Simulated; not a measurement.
# HSnGaCa, r2SCAN: a self-consistent calculation at fixed positions

Program: an electronic-structure code (development build), plane waves with its own PAW datasets. The cell is strained, with displaced atoms. It was generated, and needn't be a real material.

## Input

Lengths are in Å, energies in eV and positions fractional. Keys for the starting density, mixing and convergence are left out.

```yaml
crystal:
  lattice:
    - [2.369883, 3.761349, -0.000182]
    - [-2.231406, 3.681399, 0.02719]
    - [-0.031009, 0.017665, 4.927]
  atoms:
    - { symbol: H, position: [0.669795, 0.660833, 0.963626] }
    - { symbol: Sn, position: [0.326923, 0.331576, 0.446895] }
    - { symbol: Ga, position: [0.664637, 0.667075, 0.62132] }
    - { symbol: Ca, position: [0.001159, 0.9991, 0.004105] }
kpoints:
  mp_grid: { grid: [5, 5, 4], shift: [0.0, 0.0, 0.5] }
magnetization:
  spin_polarized: false
scf:
  occupations: { method: fermi_dirac }
  lower_state_search: "off"
hamiltonian:
  pseudopotentials: { kind: paw }
  xc: r2scan
basis:
  ecutwfc: 500
```

## Result

- Free energy: -11668.2530 eV per cell, -2917.0633 eV per atom (its zero depends on the PAW datasets)
- Energy extrapolated to zero smearing: -11668.2496 eV per cell
- Valence electrons: 38
- k-points at the start of the run: 50
- Spin: not polarised

Electrons near each atom are the smooth valence density's integral over a sphere (radii in Å: H 0.66, Sn 1.40, Ga 1.40, Ca 1.40). The spheres may overlap, only waves up to 11 Å⁻¹ are summed, and the values aren't ionic charges.

| Atom | Electrons |
|---|---|
| H 1 | 0.67 |
| Sn 2 | 12.38 |
| Ga 3 | 12.19 |
| Ca 4 | 8.34 |

Long-wave Fourier components of the smooth valence density, as its integral over the cell times exp(-iG·r), in electrons:

| h k l | d, Å | Re | Im |
|---|---|---|---|
| 0 0 1 | 4.927 | -10.2 | 4.02 |
| 1 0 0 | 3.976 | -3.66 | 0.64 |
| 0 1 0 | 3.850 | -3.80 | 0.98 |
| 1 1 0 | 3.720 | -4.17 | -1.38 |
| 1 0 -1 | 3.104 | 20.6 | 4.03 |
| 1 0 1 | 3.084 | 4.32 | -0.37 |
| 0 1 1 | 3.055 | 4.36 | -0.35 |
| 0 1 -1 | 3.013 | 20.2 | 3.64 |
| 1 1 1 | 2.979 | 20.4 | -3.13 |
| 1 1 -1 | 2.958 | 4.67 | 0.51 |
| 0 0 2 | 2.463 | 10.8 | -3.94 |
| 1 -1 0 | 2.299 | 18.7 | 0.21 |
| 2 1 0 | 2.216 | 18.0 | 0.67 |
| 1 2 0 | 2.151 | 17.4 | 0.45 |

This state isn't known to be the ground state.
